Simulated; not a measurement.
# Ag2InSc, PBE: a self-consistent calculation at fixed positions

Program: an electronic-structure code (development build), plane waves with its own PAW datasets. The cell is a known structure type with other elements put in, at an estimated volume. It was generated, and needn't be a real material.

## Input

Lengths are in Å, energies in eV and positions fractional. Keys for the starting density, mixing and convergence are left out.

```yaml
crystal:
  lattice:
    - [0.0, 3.321181, 3.321181]
    - [3.321181, 0.0, 3.321181]
    - [3.321181, 3.321181, 0.0]
  atoms:
    - { symbol: Ag, position: [0.25, 0.25, 0.25] }
    - { symbol: Ag, position: [0.75, 0.75, 0.75] }
    - { symbol: In, position: [0.0, 0.0, 0.0] }
    - { symbol: Sc, position: [0.5, 0.5, 0.5] }
kpoints:
  mp_grid: { grid: [5, 5, 5], shift: [0.0, 0.0, 0.0] }
magnetization:
  spin_polarized: false
scf:
  occupations: { method: gaussian, width: 0.2177 }
  lower_state_search: "off"
hamiltonian:
  pseudopotentials: { kind: paw }
  xc: pbe
basis:
  ecutwfc: 420
```

## Result

- Free energy: -22915.9395 eV per cell, -5728.9849 eV per atom (its zero depends on the PAW datasets)
- Energy extrapolated to zero smearing: -22915.9219 eV per cell
- Valence electrons: 62
- k-points at the start of the run: 10
- Spin: not polarised

Electrons near each atom are the smooth valence density's integral over a sphere (radii in Å: Ag 1.40, In 1.40, Sc 1.40). The spheres may overlap, only waves up to 11 Å⁻¹ are summed, and the values aren't ionic charges.

| Atom | Electrons |
|---|---|
| Ag 1 | 18.22 |
| Ag 2 | 18.22 |
| In 3 | 11.60 |
| Sc 4 | 9.57 |

Long-wave Fourier components of the smooth valence density, as its integral over the cell times exp(-iG·r), in electrons:

| h k l | d, Å | Re | Im |
|---|---|---|---|
| 0 0 1 | 3.835 | 1.55 | 0.00 |
| 0 1 0 | 3.835 | 1.55 | 0.00 |
| 1 0 0 | 3.835 | 1.55 | 0.00 |
| 1 1 1 | 3.835 | 1.55 | 0.00 |
| 0 1 1 | 3.321 | -12.0 | 0.00 |
| 1 0 1 | 3.321 | -12.0 | 0.00 |
| 1 1 0 | 3.321 | -12.0 | 0.00 |
| 0 1 -1 | 2.348 | 31.0 | 0.00 |
| 1 0 -1 | 2.348 | 31.0 | 0.00 |
| 1 1 2 | 2.348 | 31.0 | 0.00 |
| 1 2 1 | 2.348 | 31.0 | 0.00 |
| 1 -1 0 | 2.348 | 31.0 | 0.00 |
| 2 1 1 | 2.348 | 31.0 | 0.00 |
| 0 1 2 | 2.003 | 0.63 | 0.00 |

This state isn't known to be the ground state.
